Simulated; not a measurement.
# SrPt3Bi2, a composed functional: a self-consistent calculation at fixed positions

Program: an electronic-structure code (development build), plane waves with its own PAW datasets. The cell is a known structure type with other elements put in, then strained and with its atoms displaced. It was generated, and needn't be a real material.

## Input

Lengths are in Å, energies in eV and positions fractional. Keys for the starting density, mixing and convergence are left out.

```yaml
crystal:
  lattice:
    - [6.281269, 0.007628, 0.00722]
    - [-3.134028, 5.435267, -0.007107]
    - [0.004964, -0.002777, 4.311162]
  atoms:
    - { symbol: Sr, position: [0.986458, 0.959381, 0.005017] }
    - { symbol: Pt, position: [0.458335, 0.010706, 0.542206] }
    - { symbol: Pt, position: [0.519855, 0.523827, 0.492733] }
    - { symbol: Pt, position: [0.978798, 0.451157, 0.4601] }
    - { symbol: Bi, position: [0.611623, 0.329182, 0.926286] }
    - { symbol: Bi, position: [0.371846, 0.67484, 0.015402] }
kpoints:
  mp_grid: { grid: [4, 4, 4], shift: [0.0, 0.5, 0.5] }
magnetization:
  spin_polarized: false
scf:
  occupations: { method: methfessel_paxton, width: 0.2075 }
  lower_state_search: "off"
hamiltonian:
  pseudopotentials: { kind: paw }
  xc: { exchange: { rpw86: 0.47, rpbe: 0.53 }, correlation: lyp }
basis:
  ecutwfc: 420
```

## Result

- Free energy: -66081.3499 eV per cell, -11013.5583 eV per atom (its zero depends on the PAW datasets)
- Energy extrapolated to zero smearing: -66081.3502 eV per cell
- Valence electrons: 94
- k-points at the start of the run: 32
- Spin: not polarised

Electrons near each atom are the smooth valence density's integral over a sphere (radii in Å: Sr 1.40, Pt 1.40, Bi 1.40). The spheres may overlap, only waves up to 11 Å⁻¹ are summed, and the values aren't ionic charges.

| Atom | Electrons |
|---|---|
| Sr 1 | 7.98 |
| Pt 2 | 17.10 |
| Pt 3 | 17.17 |
| Pt 4 | 16.82 |
| Bi 5 | 13.23 |
| Bi 6 | 13.01 |

Long-wave Fourier components of the smooth valence density, as its integral over the cell times exp(-iG·r), in electrons:

| h k l | d, Å | Re | Im |
|---|---|---|---|
| 1 0 0 | 5.445 | -24.9 | -0.30 |
| 0 1 0 | 5.439 | -18.5 | -1.34 |
| 1 -1 0 | 5.434 | -13.4 | -3.60 |
| 0 0 1 | 4.311 | -14.6 | 3.10 |
| 1 0 1 | 3.382 | 2.78 | -8.97 |
| 1 -1 1 | 3.382 | 17.3 | -0.17 |
| 0 1 -1 | 3.381 | 5.00 | -0.19 |
| 1 0 -1 | 3.378 | 6.40 | 7.28 |
| 0 1 1 | 3.376 | 12.3 | 9.66 |
| 1 -1 -1 | 3.373 | 4.82 | 2.43 |
| 1 1 0 | 3.144 | 9.51 | -7.96 |
| 2 -1 0 | 3.141 | 5.41 | 9.18 |
| 1 -2 0 | 3.137 | 8.80 | -12.4 |
| 2 0 0 | 2.723 | 32.5 | 5.82 |

This state isn't known to be the ground state.
